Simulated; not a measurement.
# Yb2Fe4Si4, PBE: a self-consistent calculation at fixed positions

Program: an electronic-structure code (development build), plane waves with its own PAW datasets. The cell is a known structure type with other elements put in, at an estimated volume. It was generated, and needn't be a real material.

## Input

Lengths are in Å, energies in eV and positions fractional. Keys for the starting density, mixing and convergence are left out.

```yaml
crystal:
  lattice:
    - [0.0, 3.84638391, 0.0]
    - [7.69276783, 0.0, 0.0]
    - [1.92319196, 1.92319196, -5.04284498]
  atoms:
    - { symbol: Yb, position: [0.0, 0.0, 0.0] }
    - { symbol: Yb, position: [0.0, 0.5, 0.0] }
    - { symbol: Fe, position: [0.75, 0.125, 0.5] }
    - { symbol: Fe, position: [0.75, 0.625, 0.5] }
    - { symbol: Fe, position: [0.25, 0.375, 0.5] }
    - { symbol: Fe, position: [0.25, 0.875, 0.5] }
    - { symbol: Si, position: [0.3797, 0.18985, 0.2406] }
    - { symbol: Si, position: [0.3797, 0.68985, 0.2406] }
    - { symbol: Si, position: [0.6203, 0.31015, 0.7594] }
    - { symbol: Si, position: [0.6203, 0.81015, 0.7594] }
kpoints:
  mp_grid: { grid: [5, 3, 4], shift: [0.0, 0.5, 0.0] }
magnetization:
  spin_polarized: true
scf:
  occupations: { method: fermi_dirac }
hamiltonian:
  pseudopotentials: { kind: paw }
  xc: pbe
basis:
  ecutwfc: 420
```

## Result

- Free energy: -48060.8552 eV per cell, -4806.0855 eV per atom (its zero depends on the PAW datasets)
- Energy extrapolated to zero smearing: -48060.6233 eV per cell
- Valence electrons: 128
- k-points at the start of the run: 31
- Spin: collinear
- Total spin moment of the cell: about 4.3 μB

Electrons near each atom are the smooth valence density's integral over a sphere (radii in Å: Yb 1.40, Fe 1.40, Si 1.40). The spheres may overlap, only waves up to 11 Å⁻¹ are summed, and the values aren't ionic charges. The spin moments are the program's own, from other spheres that don't overlap.

| Atom | Electrons | Spin moment, μB |
|---|---|---|
| Yb 1 | 22.13 | 0.04 |
| Yb 2 | 22.13 | 0.04 |
| Fe 3 | 16.07 | 1.11 |
| Fe 4 | 16.07 | 1.11 |
| Fe 5 | 16.07 | 1.11 |
| Fe 6 | 16.07 | 1.11 |
| Si 7 | 3.88 | -0.05 |
| Si 8 | 3.88 | -0.05 |
| Si 9 | 3.88 | -0.05 |
| Si 10 | 3.88 | -0.05 |

Long-wave Fourier components of the smooth valence density, as its integral over the cell times exp(-iG·r), in electrons:

| h k l | d, Å | Re | Im |
|---|---|---|---|
| 0 0 1 | 5.043 | -14.8 | 0.00 |
| 0 2 1 | 3.594 | 31.3 | 0.00 |
| 0 2 0 | 3.594 | 31.3 | 0.00 |
| 1 0 1 | 3.594 | 31.3 | 0.00 |
| 1 0 0 | 3.594 | 31.3 | 0.00 |
| 1 2 1 | 2.720 | -9.11 | 0.00 |
| 1 -2 0 | 2.720 | -9.11 | 0.00 |
| 0 2 2 | 2.531 | 30.8 | 0.00 |
| 0 2 -1 | 2.531 | 30.8 | 0.00 |
| 1 0 2 | 2.531 | 30.8 | 0.00 |
| 1 0 -1 | 2.531 | 30.8 | 0.00 |
| 0 0 2 | 2.521 | 67.5 | 0.00 |
| 1 2 2 | 2.394 | 67.3 | 0.00 |
| 1 -2 -1 | 2.394 | 67.3 | 0.00 |

This state isn't known to be the ground state.
